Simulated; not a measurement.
# SiC2H7F, PBE: a self-consistent calculation at fixed positions

Program: an electronic-structure code (development build), plane waves with its own PAW datasets. The system is an isolated atom, molecule or cluster in a periodic box.

## Input

Lengths are in Å, energies in eV and positions fractional. Keys for the starting density, mixing and convergence are left out.

```yaml
crystal:
  lattice:
    - [11.040916, 0.0, 0.0]
    - [0.0, 12.285088, 0.0]
    - [0.0, 0.0, 12.116194]
  atoms:
    - { symbol: Si, position: [0.505770878, 0.439018919, 0.437461456] }
    - { symbol: C, position: [0.550671544, 0.539737127, 0.516744805] }
    - { symbol: C, position: [0.45061079, 0.587037225, 0.5950433] }
    - { symbol: H, position: [0.543516562, 0.335023276, 0.496156318] }
    - { symbol: H, position: [0.381525081, 0.424761185, 0.430994712] }
    - { symbol: H, position: [0.570103584, 0.435227018, 0.339693336] }
    - { symbol: H, position: [0.583628679, 0.618130704, 0.462513571] }
    - { symbol: H, position: [0.62722383, 0.528199026, 0.575583874] }
    - { symbol: H, position: [0.37277617, 0.614732746, 0.546062111] }
    - { symbol: F, position: [0.476705745, 0.664976724, 0.660306664] }
    - { symbol: H, position: [0.414620562, 0.514750677, 0.647048968] }
kpoints:
  mp_grid: { grid: [1, 1, 1], shift: [0.0, 0.0, 0.0] }
magnetization:
  spin_polarized: false
scf:
  occupations: { method: gaussian, width: 0.0974 }
  lower_state_search: "off"
hamiltonian:
  pseudopotentials: { kind: paw }
  xc: pbe
basis:
  ecutwfc: 420
```

## Result

- Free energy: -2055.7089 eV per cell, -186.8826 eV per atom (its zero depends on the PAW datasets)
- Energy extrapolated to zero smearing: -2055.7089 eV per cell
- Valence electrons: 26
- k-points at the start of the run: 1
- Spin: not polarised

Electrons near each atom are the smooth valence density's integral over a sphere (radii in Å: Si 1.40, C 1.06, H 0.66, F 0.96). The spheres may overlap, only waves up to 11 Å⁻¹ are summed, and the values aren't ionic charges.

| Atom | Electrons |
|---|---|
| Si 1 | 4.79 |
| C 2 | 4.56 |
| C 3 | 5.17 |
| H 4 | 0.72 |
| H 5 | 0.79 |
| H 6 | 0.79 |
| H 7 | 0.73 |
| H 8 | 0.83 |
| H 9 | 0.89 |
| F 10 | 6.94 |
| H 11 | 0.82 |

Long-wave Fourier components of the smooth valence density, as its integral over the cell times exp(-iG·r), in electrons:

| h k l | d, Å | Re | Im |
|---|---|---|---|
| 0 1 0 | 12.285 | -19.5 | 7.34 |
| 0 0 1 | 12.116 | -19.8 | 7.03 |
| 1 0 0 | 11.041 | -23.3 | -0.81 |
| 0 1 1 | 8.627 | 8.04 | -8.30 |
| 0 1 -1 | 8.627 | 22.8 | -0.42 |
| 1 1 0 | 8.212 | 18.7 | -6.62 |
| 1 -1 0 | 8.212 | 16.0 | 7.15 |
| 1 0 1 | 8.161 | 19.4 | -6.48 |
| 1 0 -1 | 8.161 | 15.7 | 6.82 |
| 1 1 1 | 6.798 | -8.67 | 8.92 |
| 1 1 -1 | 6.798 | -20.0 | -0.69 |
| 1 -1 1 | 6.798 | -21.0 | -1.36 |
| 1 -1 -1 | 6.798 | -4.67 | -6.44 |
| 0 2 0 | 6.143 | 6.15 | -8.43 |

This state isn't known to be the ground state.
